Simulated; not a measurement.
# RbZn4P3Yb3Sn3Rh3, PBE: a self-consistent calculation at fixed positions

Program: an electronic-structure code (development build), plane waves with its own PAW datasets. The cell is a stack of two films. It was generated, and needn't be a real material.

## Input

Lengths are in Å, energies in eV and positions fractional. Keys for the starting density, mixing and convergence are left out.

```yaml
crystal:
  lattice:
    - [3.90006, 0.016191, -0.097757]
    - [-0.036891, -8.628532, 0.150348]
    - [-0.27686, -0.186876, 11.262345]
  atoms:
    - { symbol: Rb, position: [0.271753, 0.595131, 0.335071] }
    - { symbol: Zn, position: [0.3465, 0.239788, 0.125656] }
    - { symbol: Zn, position: [0.771282, 0.245752, 0.346902] }
    - { symbol: Zn, position: [0.357956, 0.940332, 0.116507] }
    - { symbol: Zn, position: [0.809007, 0.937273, 0.342726] }
    - { symbol: P, position: [0.798268, 0.391055, 0.100941] }
    - { symbol: P, position: [0.850719, 0.818045, 0.121715] }
    - { symbol: P, position: [0.357176, 0.111315, 0.346406] }
    - { symbol: Yb, position: [0.778469, 0.775394, 0.752787] }
    - { symbol: Yb, position: [0.742675, 0.266084, 0.849891] }
    - { symbol: Yb, position: [0.777367, 0.358151, 0.571054] }
    - { symbol: Sn, position: [0.242988, 0.599314, 0.926634] }
    - { symbol: Sn, position: [0.23219, 0.102709, 0.682575] }
    - { symbol: Sn, position: [0.226203, 0.698632, 0.558054] }
    - { symbol: Rh, position: [0.249344, 0.457037, 0.733631] }
    - { symbol: Rh, position: [0.207531, 0.969769, 0.899318] }
    - { symbol: Rh, position: [0.754649, 0.971372, 0.564371] }
kpoints:
  mp_grid: { grid: [5, 2, 2], shift: [0.5, 0.0, 0.5] }
magnetization:
  spin_polarized: false
scf:
  occupations: { method: fermi_dirac }
  lower_state_search: "off"
hamiltonian:
  pseudopotentials: { kind: paw }
  xc: pbe
basis:
  ecutwfc: 420
```

## Result

- Free energy: -97476.6673 eV per cell, -5733.9216 eV per atom (its zero depends on the PAW datasets)
- Energy extrapolated to zero smearing: -97476.4068 eV per cell
- Valence electrons: 237
- k-points at the start of the run: 10
- Spin: not polarised

Electrons near each atom are the smooth valence density's integral over a sphere (radii in Å: Rb 1.40, Zn 1.40, P 1.39, Yb 1.40, Sn 1.40, Rh 1.40). The spheres may overlap, only waves up to 11 Å⁻¹ are summed, and the values aren't ionic charges.

| Atom | Electrons |
|---|---|
| Rb 1 | 7.56 |
| Zn 2 | 11.36 |
| Zn 3 | 11.67 |
| Zn 4 | 11.63 |
| Zn 5 | 11.31 |
| P 6 | 4.41 |
| P 7 | 4.48 |
| P 8 | 4.84 |
| Yb 9 | 22.17 |
| Yb 10 | 22.07 |
| Yb 11 | 22.16 |
| Sn 12 | 12.19 |
| Sn 13 | 12.46 |
| Sn 14 | 12.31 |
| Rh 15 | 16.37 |
| Rh 16 | 16.11 |
| Rh 17 | 16.28 |

Long-wave Fourier components of the smooth valence density, as its integral over the cell times exp(-iG·r), in electrons:

| h k l | d, Å | Re | Im |
|---|---|---|---|
| 0 0 1 | 11.247 | -12.4 | 55.0 |
| 0 1 0 | 8.625 | 16.2 | -15.4 |
| 0 1 1 | 6.958 | -0.13 | -12.7 |
| 0 1 -1 | 6.735 | 8.02 | 14.5 |
| 0 0 2 | 5.623 | -16.5 | -2.01 |
| 0 1 2 | 4.785 | 1.92 | 0.24 |
| 0 1 -2 | 4.640 | -0.19 | -0.79 |
| 0 2 0 | 4.312 | -11.2 | 28.4 |
| 0 2 1 | 4.073 | -10.9 | -13.0 |
| 0 2 -1 | 3.982 | 5.12 | 1.69 |
| 1 0 0 | 3.896 | 5.92 | 14.2 |
| 0 0 3 | 3.749 | -9.57 | 8.36 |
| 1 0 -1 | 3.739 | -1.76 | -46.6 |
| 1 0 1 | 3.627 | -18.3 | -22.3 |

This state isn't known to be the ground state.
